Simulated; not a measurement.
# ReCl, r2SCAN: a self-consistent calculation at fixed positions

Program: an electronic-structure code (development build), plane waves with its own PAW datasets. The cell is a crystal's, with a point defect. It was generated, and needn't be a real material.

## Input

Lengths are in Å, energies in eV and positions fractional. Keys for the starting density, mixing and convergence are left out.

```yaml
crystal:
  lattice:
    - [0.041729, 2.565342, 2.549413]
    - [2.487678, 0.105938, 2.485204]
    - [2.518426, 2.531881, 0.07519]
  atoms:
    - { symbol: Re, position: [0.984655, 0.984428, 0.143215] }
    - { symbol: Cl, position: [0.487853, 0.46742, 0.513438] }
kpoints:
  mp_grid: { grid: [6, 6, 6], shift: [0.0, 0.0, 0.5] }
magnetization:
  spin_polarized: false
scf:
  occupations: { method: methfessel_paxton, width: 0.0177 }
  lower_state_search: "off"
hamiltonian:
  pseudopotentials: { kind: paw }
  xc: r2scan
basis:
  ecutwfc: 500
```

## Result

- Free energy: -11959.9906 eV per cell, -5979.9953 eV per atom (its zero depends on the PAW datasets)
- Energy extrapolated to zero smearing: -11959.9906 eV per cell
- Valence electrons: 22
- k-points at the start of the run: 108
- Spin: not polarised

Electrons near each atom are the smooth valence density's integral over a sphere (radii in Å: Re 1.40, Cl 1.28). The spheres may overlap, only waves up to 11 Å⁻¹ are summed, and the values aren't ionic charges.

| Atom | Electrons |
|---|---|
| Re 1 | 14.04 |
| Cl 2 | 6.89 |

Long-wave Fourier components of the smooth valence density, as its integral over the cell times exp(-iG·r), in electrons:

| h k l | d, Å | Re | Im |
|---|---|---|---|
| 1 1 1 | 2.955 | 2.86 | -6.08 |
| 1 0 0 | 2.890 | 4.78 | 0.53 |
| 0 0 1 | 2.839 | 1.63 | -5.96 |
| 0 1 0 | 2.793 | 4.69 | 0.11 |
| 1 0 1 | 2.492 | 7.04 | -4.80 |
| 0 1 1 | 2.481 | 6.99 | -4.47 |
| 1 1 0 | 2.477 | 8.76 | 1.93 |
| 2 1 1 | 1.808 | 3.96 | -1.91 |
| 1 1 2 | 1.784 | 0.70 | -3.54 |
| 1 2 1 | 1.756 | 3.61 | -1.70 |
| 1 0 -1 | 1.750 | 2.68 | 3.07 |
| 1 -1 0 | 1.733 | 4.20 | -0.10 |
| 0 1 -1 | 1.710 | 2.46 | 2.99 |
| 2 1 2 | 1.538 | -0.09 | -2.46 |

This state isn't known to be the ground state.
